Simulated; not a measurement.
# O8Zn4Sr4, r2SCAN: a self-consistent calculation at fixed positions

Program: an electronic-structure code (development build), plane waves with its own PAW datasets. The cell is a slab in vacuum. It was generated, and needn't be a real material.

## Input

Lengths are in Å, energies in eV and positions fractional. Keys for the starting density, mixing and convergence are left out.

```yaml
crystal:
  lattice:
    - [6.885428, 0.0, 0.0]
    - [1.024799, -11.93242, 0.0]
    - [0.0, 0.0, 11.139394]
  atoms:
    - { symbol: O, position: [0.301993, 0.560227, 0.079996] }
    - { symbol: O, position: [0.322479, 0.060604, 0.080686] }
    - { symbol: O, position: [0.827158, 0.49473, 0.112551] }
    - { symbol: O, position: [0.845053, 0.984393, 0.107137] }
    - { symbol: Zn, position: [0.999383, 0.439548, 0.235386] }
    - { symbol: Zn, position: [0.704781, 0.869534, 0.013035] }
    - { symbol: Zn, position: [0.363771, 0.689226, 0.206606] }
    - { symbol: Zn, position: [0.442392, 0.181886, 0.175619] }
    - { symbol: O, position: [0.22381, 0.31796, 0.209812] }
    - { symbol: O, position: [0.530846, 0.784784, 0.10702] }
    - { symbol: O, position: [0.150234, 0.809217, 0.23539] }
    - { symbol: O, position: [0.623979, 0.268138, 0.08808] }
    - { symbol: Sr, position: [0.203089, 0.873549, 0.01306] }
    - { symbol: Sr, position: [0.513084, 0.432363, 0.246202] }
    - { symbol: Sr, position: [0.974684, 0.171909, 0.167018] }
    - { symbol: Sr, position: [0.85467, 0.691633, 0.20763] }
kpoints:
  mp_grid: { grid: [3, 2, 1], shift: [0.0, 0.0, 0.0] }
magnetization:
  spin_polarized: false
scf:
  occupations: { method: fermi_dirac, width: 0.1371 }
  lower_state_search: "off"
hamiltonian:
  pseudopotentials: { kind: paw }
  xc: r2scan
basis:
  ecutwfc: 500
```

## Result

- Free energy: -32067.1992 eV per cell, -2004.1999 eV per atom (its zero depends on the PAW datasets)
- Energy extrapolated to zero smearing: -32067.0138 eV per cell
- Valence electrons: 136
- k-points at the start of the run: 4
- Spin: not polarised

Electrons near each atom are the smooth valence density's integral over a sphere (radii in Å: O 0.95, Zn 1.40, Sr 1.40). The spheres may overlap, only waves up to 11 Å⁻¹ are summed, and the values aren't ionic charges.

| Atom | Electrons |
|---|---|
| O 1 | 5.37 |
| O 2 | 5.49 |
| O 3 | 5.49 |
| O 4 | 5.47 |
| Zn 5 | 11.35 |
| Zn 6 | 11.22 |
| Zn 7 | 11.34 |
| Zn 8 | 11.32 |
| O 9 | 5.56 |
| O 10 | 5.60 |
| O 11 | 5.51 |
| O 12 | 5.48 |
| Sr 13 | 7.95 |
| Sr 14 | 7.98 |
| Sr 15 | 7.94 |
| Sr 16 | 7.98 |

Long-wave Fourier components of the smooth valence density, as the integral over the cell of the density times exp(-iG·r), in electrons:

| h k l | d, Å | Re | Im |
|---|---|---|---|
| 0 1 0 | 11.932 | -3.03 | 7.89 |
| 0 0 1 | 11.139 | 69.4 | -92.8 |
| 0 1 1 | 8.143 | 11.4 | 25.0 |
| 0 1 -1 | 8.143 | 17.5 | -7.01 |
| 1 0 0 | 6.860 | -6.40 | -7.30 |
| 1 1 0 | 6.180 | -3.57 | 1.75 |
| 0 2 0 | 5.966 | -11.4 | 10.1 |
| 1 0 1 | 5.841 | -18.1 | 3.56 |
| 1 0 -1 | 5.841 | 1.57 | 0.95 |
| 1 -1 0 | 5.739 | -2.69 | 1.13 |
| 0 0 2 | 5.570 | -24.0 | -65.4 |
| 1 1 1 | 5.404 | -2.42 | 3.00 |
| 1 1 -1 | 5.404 | -3.25 | -0.91 |
| 0 2 1 | 5.259 | -4.50 | 19.4 |

This state isn't known to be the ground state.
